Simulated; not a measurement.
# Sc4Sb2, r2SCAN: a self-consistent calculation at fixed positions

Program: an electronic-structure code (development build), plane waves with its own PAW datasets. The cell matches entry 8100587 of the Crystallography Open Database, at 1.016 times its volume per atom.

## Input

Lengths are in Å, energies in eV and positions fractional. Keys for the starting density, mixing and convergence are left out.

```yaml
crystal:
  lattice:
    - [4.232857, 0.0, 0.0]
    - [0.0, 4.232857, 0.0]
    - [0.0, 0.0, 7.854559]
  atoms:
    - { symbol: Sc, position: [0.75, 0.25, 0.0] }
    - { symbol: Sc, position: [0.25, 0.75, 0.0] }
    - { symbol: Sc, position: [0.25, 0.25, 0.3452] }
    - { symbol: Sc, position: [0.75, 0.75, 0.6548] }
    - { symbol: Sb, position: [0.25, 0.25, 0.71946] }
    - { symbol: Sb, position: [0.75, 0.75, 0.28054] }
kpoints:
  mp_grid: { grid: [4, 4, 3], shift: [0.5, 0.5, 0.5] }
magnetization:
  spin_polarized: false
scf:
  occupations: { method: fermi_dirac, width: 0.0164 }
  lower_state_search: "off"
hamiltonian:
  pseudopotentials: { kind: paw }
  xc: r2scan
basis:
  ecutwfc: 500
```

## Result

- Free energy: -21565.9974 eV per cell, -3594.3329 eV per atom (its zero depends on the PAW datasets)
- Energy extrapolated to zero smearing: -21565.9932 eV per cell
- Valence electrons: 74
- k-points at the start of the run: 6
- Spin: not polarised

Electrons near each atom are the smooth valence density's integral over a sphere (radii in Å: Sc 1.40, Sb 1.40). The spheres may overlap, only waves up to 11 Å⁻¹ are summed, and the values aren't ionic charges.

| Atom | Electrons |
|---|---|
| Sc 1 | 9.57 |
| Sc 2 | 9.57 |
| Sc 3 | 9.41 |
| Sc 4 | 9.41 |
| Sb 5 | 13.34 |
| Sb 6 | 13.34 |

Long-wave Fourier components of the smooth valence density, as its integral over the cell times exp(-iG·r), in electrons:

| h k l | d, Å | Re | Im |
|---|---|---|---|
| 0 0 1 | 7.855 | 3.54 | 0.00 |
| 0 0 2 | 3.927 | -10.2 | 0.00 |
| 0 1 1 | 3.726 | 8.25 | 0.00 |
| 0 1 -1 | 3.726 | -8.25 | 0.00 |
| 1 0 1 | 3.726 | 8.25 | 0.00 |
| 1 0 -1 | 3.726 | -8.25 | 0.00 |
| 1 1 0 | 2.993 | -17.9 | 0.00 |
| 1 -1 0 | 2.993 | 17.9 | 0.00 |
| 0 1 2 | 2.879 | 4.59 | 0.00 |
| 0 1 -2 | 2.879 | -4.59 | 0.00 |
| 1 0 2 | 2.879 | 4.59 | 0.00 |
| 1 0 -2 | 2.879 | -4.59 | 0.00 |
| 1 1 1 | 2.797 | 21.5 | 0.00 |
| 1 1 -1 | 2.797 | 21.5 | 0.00 |

This state isn't known to be the ground state.
